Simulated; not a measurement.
# VPt3, PBE: a self-consistent calculation at fixed positions

Program: an electronic-structure code (development build), plane waves with its own PAW datasets. The cell is disordered. It was generated, and needn't be a real material.

## Input

Lengths are in Å, energies in eV and positions fractional. Keys for the starting density, mixing and convergence are left out.

```yaml
crystal:
  lattice:
    - [4.482698, 0.488868, 0.503617]
    - [-0.161385, 4.895826, -0.476698]
    - [-0.866984, 0.623793, 2.793588]
  atoms:
    - { symbol: V, position: [0.985272, 0.463981, 0.544892] }
    - { symbol: Pt, position: [0.536801, 0.331323, 0.969149] }
    - { symbol: Pt, position: [0.85433, 0.900963, 0.917552] }
    - { symbol: Pt, position: [0.432567, 0.749648, 0.367855] }
kpoints:
  mp_grid: { grid: [4, 4, 6], shift: [0.0, 0.5, 0.5] }
magnetization:
  spin_polarized: false
scf:
  occupations: { method: fermi_dirac }
  lower_state_search: "off"
hamiltonian:
  pseudopotentials: { kind: paw }
  xc: pbe
basis:
  ecutwfc: 420
```

## Result

- Free energy: -40480.9449 eV per cell, -10120.2362 eV per atom (its zero depends on the PAW datasets)
- Energy extrapolated to zero smearing: -40480.8683 eV per cell
- Valence electrons: 67
- k-points at the start of the run: 48
- Spin: not polarised

Electrons near each atom are the smooth valence density's integral over a sphere (radii in Å: V 1.40, Pt 1.40). The spheres may overlap, only waves up to 11 Å⁻¹ are summed, and the values aren't ionic charges.

| Atom | Electrons |
|---|---|
| V 1 | 12.23 |
| Pt 2 | 17.20 |
| Pt 3 | 17.15 |
| Pt 4 | 17.21 |

Long-wave Fourier components of the smooth valence density, as its integral over the cell times exp(-iG·r), in electrons:

| h k l | d, Å | Re | Im |
|---|---|---|---|
| 0 1 0 | 4.864 | -5.72 | 8.05 |
| 1 0 0 | 4.462 | -7.70 | 9.59 |
| 1 1 0 | 3.439 | 5.01 | 7.16 |
| 1 -1 0 | 3.155 | 0.83 | 3.78 |
| 0 0 1 | 2.924 | 4.64 | 1.75 |
| 0 1 1 | 2.675 | 15.7 | -7.32 |
| 1 0 -1 | 2.662 | 1.91 | 1.13 |
| 0 2 0 | 2.432 | -3.99 | 18.3 |
| 1 -1 -1 | 2.412 | 12.4 | -17.0 |
| 0 1 -1 | 2.365 | 2.68 | -7.78 |
| 1 0 1 | 2.275 | -10.6 | 16.7 |
| 1 1 -1 | 2.264 | 18.7 | 21.9 |
| 2 0 0 | 2.231 | 16.1 | 10.8 |
| 1 2 0 | 2.217 | 10.3 | 5.44 |

This state isn't known to be the ground state.
